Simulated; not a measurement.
# HfNiSn, revPBE with spin-orbit coupling: a self-consistent calculation at fixed positions

Program: an electronic-structure code (development build), plane waves with its own PAW datasets. The cell matches entry 1538590 of the Crystallography Open Database, at 0.978 times its volume per atom.

## Input

Lengths are in Å, energies in eV and positions fractional. Keys for the starting density, mixing and convergence are left out.

```yaml
crystal:
  lattice:
    - [0.0, 3.01944, 3.01944]
    - [3.01944, 0.0, 3.01944]
    - [3.01944, 3.01944, 0.0]
  atoms:
    - { symbol: Hf, position: [0.0, 0.0, 0.0] }
    - { symbol: Ni, position: [0.5, 0.5, 0.5] }
    - { symbol: Sn, position: [0.25, 0.25, 0.25] }
kpoints:
  mp_grid: { grid: [5, 5, 5], shift: [0.0, 0.0, 0.0] }
magnetization:
  noncollinear: true
  spin_orbit: true
scf:
  occupations: { method: fermi_dirac, width: 0.0171 }
hamiltonian:
  pseudopotentials: { kind: paw_fr }
  xc: revpbe
basis:
  ecutwfc: 420
```

## Result

- Free energy: -27623.7762 eV per cell, -9207.9254 eV per atom (its zero depends on the PAW datasets)
- Energy extrapolated to zero smearing: -27623.7755 eV per cell
- Valence electrons: 58
- k-points at the start of the run: 10
- Spin: spinor wavefunctions, with every site's spin moment under 0.01 μB

Electrons near each atom are the smooth valence density's integral over a sphere (radii in Å: Hf 1.40, Ni 1.38, Sn 1.40). The spheres may overlap, only waves up to 11 Å⁻¹ are summed, and the values aren't ionic charges.

| Atom | Electrons |
|---|---|
| Hf 1 | 24.15 |
| Ni 2 | 17.72 |
| Sn 3 | 13.00 |

Long-wave Fourier components of the smooth valence density, as its integral over the cell times exp(-iG·r), in electrons:

| h k l | d, Å | Re | Im |
|---|---|---|---|
| 0 0 1 | 3.486 | 4.40 | -9.20 |
| 0 1 0 | 3.486 | 4.40 | -9.20 |
| 1 0 0 | 3.486 | 4.40 | -9.20 |
| 1 1 1 | 3.486 | 4.40 | 9.20 |
| 0 1 1 | 3.019 | 22.8 | 0.00 |
| 1 0 1 | 3.019 | 22.8 | 0.00 |
| 1 1 0 | 3.019 | 22.8 | 0.00 |
| 0 1 -1 | 2.135 | 29.7 | 0.00 |
| 1 0 -1 | 2.135 | 29.7 | 0.00 |
| 1 1 2 | 2.135 | 29.7 | 0.00 |
| 1 2 1 | 2.135 | 29.7 | 0.00 |
| 1 -1 0 | 2.135 | 29.7 | 0.00 |
| 2 1 1 | 2.135 | 29.7 | 0.00 |
| 0 1 2 | 1.821 | 1.19 | 4.46 |

This state isn't known to be the ground state.
